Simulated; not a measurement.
# F3KMn, a composed functional: a self-consistent calculation at fixed positions

Program: an electronic-structure code (development build), plane waves with its own PAW datasets. The cell is strained, with displaced atoms. It was generated, and needn't be a real material.

## Input

Lengths are in Å, energies in eV and positions fractional. Keys for the starting density, mixing and convergence are left out.

```yaml
crystal:
  lattice:
    - [4.131385, -0.003944, 0.006585]
    - [-0.003944, 4.131087, 0.003553]
    - [0.006585, 0.003553, 4.128818]
  atoms:
    - { symbol: F, position: [0.490095, 0.012388, 0.00781] }
    - { symbol: F, position: [0.99581, 0.511134, 0.008212] }
    - { symbol: F, position: [0.012585, 0.995106, 0.494831] }
    - { symbol: K, position: [0.504406, 0.523554, 0.483505] }
    - { symbol: Mn, position: [0.991918, 0.008337, 0.020307], spin: 4.5 }
kpoints:
  mp_grid: { grid: [3, 3, 3], shift: [0, 0, 0] }
magnetization:
  spin_polarized: true
scf:
  occupations: { method: methfessel_paxton, width: 0.084 }
hamiltonian:
  pseudopotentials: { kind: paw }
  xc: { exchange: pbesol, correlation: pbesol, exx: { coeff: 0.278 } }
basis:
  ecutwfc: 420
```

## Result

The hybrid ran on the mesh above. Its free energy and density were then corrected to a 4×4×4 mesh, by adding the change that a PBEsol run showed between the two meshes.

- Free energy: -7816.5898 eV per cell, -1563.3180 eV per atom (its zero depends on the PAW datasets)
- Valence electrons: 45
- k-points at the start of the run: 14
- Spin: collinear
- Total spin moment of the cell: about 5.0 μB

Electrons near each atom are the smooth valence density's integral over a sphere (radii in Å: F 0.96, K 1.40, Mn 1.40). The spheres may overlap, only waves up to 11 Å⁻¹ are summed, and the values aren't ionic charges. The spin moments are the program's own, from other spheres that don't overlap.

| Atom | Electrons | Spin moment, μB |
|---|---|---|
| F 1 | 6.77 | 0.07 |
| F 2 | 6.77 | 0.07 |
| F 3 | 6.78 | 0.07 |
| K 4 | 7.82 | 0.00 |
| Mn 5 | 14.39 | 4.10 |

Long-wave Fourier components of the smooth valence density, as its integral over the cell times exp(-iG·r), in electrons:

| h k l | d, Å | Re | Im |
|---|---|---|---|
| 1 0 0 | 4.131 | 11.8 | 0.06 |
| 0 1 0 | 4.131 | 11.9 | 0.46 |
| 0 0 1 | 4.129 | 11.8 | -3.02 |
| 1 0 1 | 2.925 | 9.60 | -0.36 |
| 1 -1 0 | 2.924 | 9.60 | -0.25 |
| 0 1 1 | 2.923 | 9.47 | -2.42 |
| 1 1 0 | 2.918 | 9.55 | -0.82 |
| 0 1 -1 | 2.918 | 9.44 | -0.51 |
| 1 0 -1 | 2.916 | 9.46 | 1.60 |
| 1 -1 1 | 2.387 | -9.14 | -1.36 |
| 1 1 1 | 2.387 | -9.30 | -0.04 |
| 1 -1 -1 | 2.385 | -9.31 | 1.06 |
| 1 1 -1 | 2.379 | -9.13 | 2.39 |
| 2 0 0 | 2.066 | 23.4 | 0.72 |

This state isn't known to be the ground state.
